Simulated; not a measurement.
# I2B2N2H10, PBE: a self-consistent calculation at fixed positions

Program: an electronic-structure code (development build), plane waves with its own PAW datasets. The cell is a known structure type with other elements put in, at an estimated volume. It was generated, and needn't be a real material.

## Input

Lengths are in Å, energies in eV and positions fractional. Keys for the starting density, mixing and convergence are left out.

```yaml
crystal:
  lattice:
    - [3.553281, 3.139879, 0.0]
    - [3.553281, -3.139879, 0.0]
    - [0.0, 0.0, -8.790706]
  atoms:
    - { symbol: I, position: [0.65433, 0.34567, 0.15496] }
    - { symbol: I, position: [0.34567, 0.65433, 0.65496] }
    - { symbol: B, position: [0.8555, 0.1445, 0.9748] }
    - { symbol: B, position: [0.1445, 0.8555, 0.4748] }
    - { symbol: "N", position: [0.1028, 0.8972, 0.0465] }
    - { symbol: "N", position: [0.8972, 0.1028, 0.5465] }
    - { symbol: H, position: [0.97, 0.316, 0.908] }
    - { symbol: H, position: [0.03, 0.684, 0.408] }
    - { symbol: H, position: [0.684, 0.03, 0.908] }
    - { symbol: H, position: [0.316, 0.97, 0.408] }
    - { symbol: H, position: [0.212899, 0.787101, 0.951919] }
    - { symbol: H, position: [0.787101, 0.212899, 0.451919] }
    - { symbol: H, position: [0.011496, 0.7436, 0.116048] }
    - { symbol: H, position: [0.988504, 0.2564, 0.616048] }
    - { symbol: H, position: [0.2564, 0.988504, 0.116048] }
    - { symbol: H, position: [0.7436, 0.011496, 0.616048] }
kpoints:
  mp_grid: { grid: [4, 4, 2], shift: [0.0, 0.0, 0.0] }
magnetization:
  spin_polarized: false
scf:
  occupations: { method: fermi_dirac }
  lower_state_search: "off"
hamiltonian:
  pseudopotentials: { kind: paw }
  xc: pbe
basis:
  ecutwfc: 420
```

## Result

- Free energy: -16268.3417 eV per cell, -1016.7714 eV per atom (its zero depends on the PAW datasets)
- Energy extrapolated to zero smearing: -16268.3417 eV per cell
- Valence electrons: 60
- k-points at the start of the run: 14
- Spin: not polarised

Electrons near each atom are the smooth valence density's integral over a sphere (radii in Å: I 1.40, B 1.15, N 1.02, H 0.66). The spheres may overlap, only waves up to 11 Å⁻¹ are summed, and the values aren't ionic charges.

| Atom | Electrons |
|---|---|
| I 1 | 15.30 |
| I 2 | 15.30 |
| B 3 | 3.61 |
| B 4 | 3.61 |
| N 5 | 5.38 |
| N 6 | 5.38 |
| H 7 | 0.81 |
| H 8 | 0.81 |
| H 9 | 0.81 |
| H 10 | 0.81 |
| H 11 | 0.84 |
| H 12 | 0.84 |
| H 13 | 0.84 |
| H 14 | 0.84 |
| H 15 | 0.84 |
| H 16 | 0.84 |

Long-wave Fourier components of the smooth valence density, as its integral over the cell times exp(-iG·r), in electrons:

| h k l | d, Å | Re | Im |
|---|---|---|---|
| 0 1 0 | 4.706 | -2.97 | 0.00 |
| 1 0 0 | 4.706 | -2.97 | 0.00 |
| 0 0 2 | 4.395 | 4.13 | -26.4 |
| 0 1 1 | 4.149 | -13.7 | -9.33 |
| 0 1 -1 | 4.149 | 13.7 | -9.33 |
| 1 0 1 | 4.149 | 13.7 | 9.33 |
| 1 0 -1 | 4.149 | -13.7 | 9.33 |
| 1 1 0 | 3.553 | 34.7 | 0.00 |
| 0 1 2 | 3.212 | 11.6 | 8.71 |
| 0 1 -2 | 3.212 | 11.6 | -8.71 |
| 1 0 2 | 3.212 | 11.6 | 8.71 |
| 1 0 -2 | 3.212 | 11.6 | -8.71 |
| 1 -1 0 | 3.140 | -9.42 | 0.00 |
| 1 -1 1 | 2.957 | -20.3 | -14.2 |

This state isn't known to be the ground state.
